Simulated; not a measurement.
# ScRh3Si, HSE06: a self-consistent calculation at fixed positions

Program: an electronic-structure code (development build), plane waves with its own PAW datasets. The cell is a known structure type with other elements put in, at an estimated volume. It was generated, and needn't be a real material.

## Input

Lengths are in Å, energies in eV and positions fractional. Keys for the starting density, mixing and convergence are left out.

```yaml
crystal:
  lattice:
    - [4.324413, 0.0, 0.0]
    - [0.0, 4.324413, 0.0]
    - [0.0, 0.0, 4.324413]
  atoms:
    - { symbol: Sc, position: [0.0, 0.0, 0.0] }
    - { symbol: Rh, position: [0.0, 0.5, 0.5] }
    - { symbol: Rh, position: [0.5, 0.0, 0.5] }
    - { symbol: Rh, position: [0.5, 0.5, 0.0] }
    - { symbol: Si, position: [0.5, 0.5, 0.5] }
kpoints:
  mp_grid: { grid: [3, 3, 3], shift: [0, 0, 0] }
magnetization:
  spin_polarized: false
scf:
  occupations: { method: cold, width: 0.2118 }
hamiltonian:
  pseudopotentials: { kind: paw }
  xc: hse06
basis:
  ecutwfc: 420
```

## Result

The hybrid ran on the mesh above. Its free energy and density were then corrected to a 4×4×4 mesh, by adding the change that a PBE run showed between the two meshes.

- Free energy: -21989.8473 eV per cell, -4397.9695 eV per atom (its zero depends on the PAW datasets)
- Valence electrons: 66
- k-points at the start of the run: 4
- Spin: not polarised

Electrons near each atom are the smooth valence density's integral over a sphere (radii in Å: Sc 1.40, Rh 1.40, Si 1.40). The spheres may overlap, only waves up to 11 Å⁻¹ are summed, and the values aren't ionic charges.

| Atom | Electrons |
|---|---|
| Sc 1 | 9.19 |
| Rh 2 | 16.58 |
| Rh 3 | 16.58 |
| Rh 4 | 16.58 |
| Si 5 | 5.51 |

Long-wave Fourier components of the smooth valence density, as its integral over the cell times exp(-iG·r), in electrons:

| h k l | d, Å | Re | Im |
|---|---|---|---|
| 0 0 1 | 4.324 | -7.71 | 0.00 |
| 0 1 0 | 4.324 | -7.71 | 0.00 |
| 1 0 0 | 4.324 | -7.71 | 0.00 |
| 0 1 1 | 3.058 | -3.58 | 0.00 |
| 0 1 -1 | 3.058 | -3.58 | 0.00 |
| 1 0 1 | 3.058 | -3.58 | 0.00 |
| 1 0 -1 | 3.058 | -3.58 | 0.00 |
| 1 1 0 | 3.058 | -3.58 | 0.00 |
| 1 -1 0 | 3.058 | -3.58 | 0.00 |
| 1 1 1 | 2.497 | 31.5 | 0.00 |
| 1 1 -1 | 2.497 | 31.5 | 0.00 |
| 1 -1 1 | 2.497 | 31.5 | 0.00 |
| 1 -1 -1 | 2.497 | 31.5 | 0.00 |
| 0 0 2 | 2.162 | 27.1 | 0.00 |

This state isn't known to be the ground state.
